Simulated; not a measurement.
# HgSe, PBE: a self-consistent calculation at fixed positions

Program: an electronic-structure code (development build), plane waves with its own PAW datasets. The cell is a known structure type with other elements put in, at an estimated volume. It was generated, and needn't be a real material.

## Input

Lengths are in Å, energies in eV and positions fractional. Keys for the starting density, mixing and convergence are left out.

```yaml
crystal:
  lattice:
    - [0.0, 3.124624, 3.124624]
    - [3.124624, 0.0, 3.124624]
    - [3.124624, 3.124624, 0.0]
  atoms:
    - { symbol: Hg, position: [0.0, 0.0, 0.0] }
    - { symbol: Se, position: [0.25, 0.25, 0.25] }
kpoints:
  mp_grid: { grid: [5, 5, 5], shift: [0.0, 0.0, 0.0] }
magnetization:
  spin_polarized: false
scf:
  occupations: { method: fermi_dirac }
  lower_state_search: "off"
hamiltonian:
  pseudopotentials: { kind: paw }
  xc: pbe
basis:
  ecutwfc: 420
```

## Result

- Free energy: -19282.9441 eV per cell, -9641.4720 eV per atom (its zero depends on the PAW datasets)
- Energy extrapolated to zero smearing: -19282.9415 eV per cell
- Valence electrons: 36
- k-points at the start of the run: 10
- Spin: not polarised

Electrons near each atom are the smooth valence density's integral over a sphere (radii in Å: Hg 1.40, Se 1.40). The spheres may overlap, only waves up to 11 Å⁻¹ are summed, and the values aren't ionic charges.

| Atom | Electrons |
|---|---|
| Hg 1 | 18.50 |
| Se 2 | 14.95 |

Long-wave Fourier components of the smooth valence density, as its integral over the cell times exp(-iG·r), in electrons:

| h k l | d, Å | Re | Im |
|---|---|---|---|
| 0 1 0 | 3.608 | 14.2 | -12.1 |
| 1 0 0 | 3.608 | 14.2 | -12.1 |
| 0 0 1 | 3.608 | 14.2 | -12.1 |
| 1 1 1 | 3.608 | 14.2 | 12.1 |
| 0 1 1 | 3.125 | 1.75 | 0.00 |
| 1 0 1 | 3.125 | 1.75 | 0.00 |
| 1 1 0 | 3.125 | 1.75 | 0.00 |
| 0 1 -1 | 2.209 | 17.6 | 0.00 |
| 1 0 -1 | 2.209 | 17.6 | 0.00 |
| 1 1 2 | 2.209 | 17.6 | 0.00 |
| 1 2 1 | 2.209 | 17.6 | 0.00 |
| 1 -1 0 | 2.209 | 17.6 | 0.00 |
| 2 1 1 | 2.209 | 17.6 | 0.00 |
| 0 1 2 | 1.884 | 7.03 | 7.29 |

This state isn't known to be the ground state.
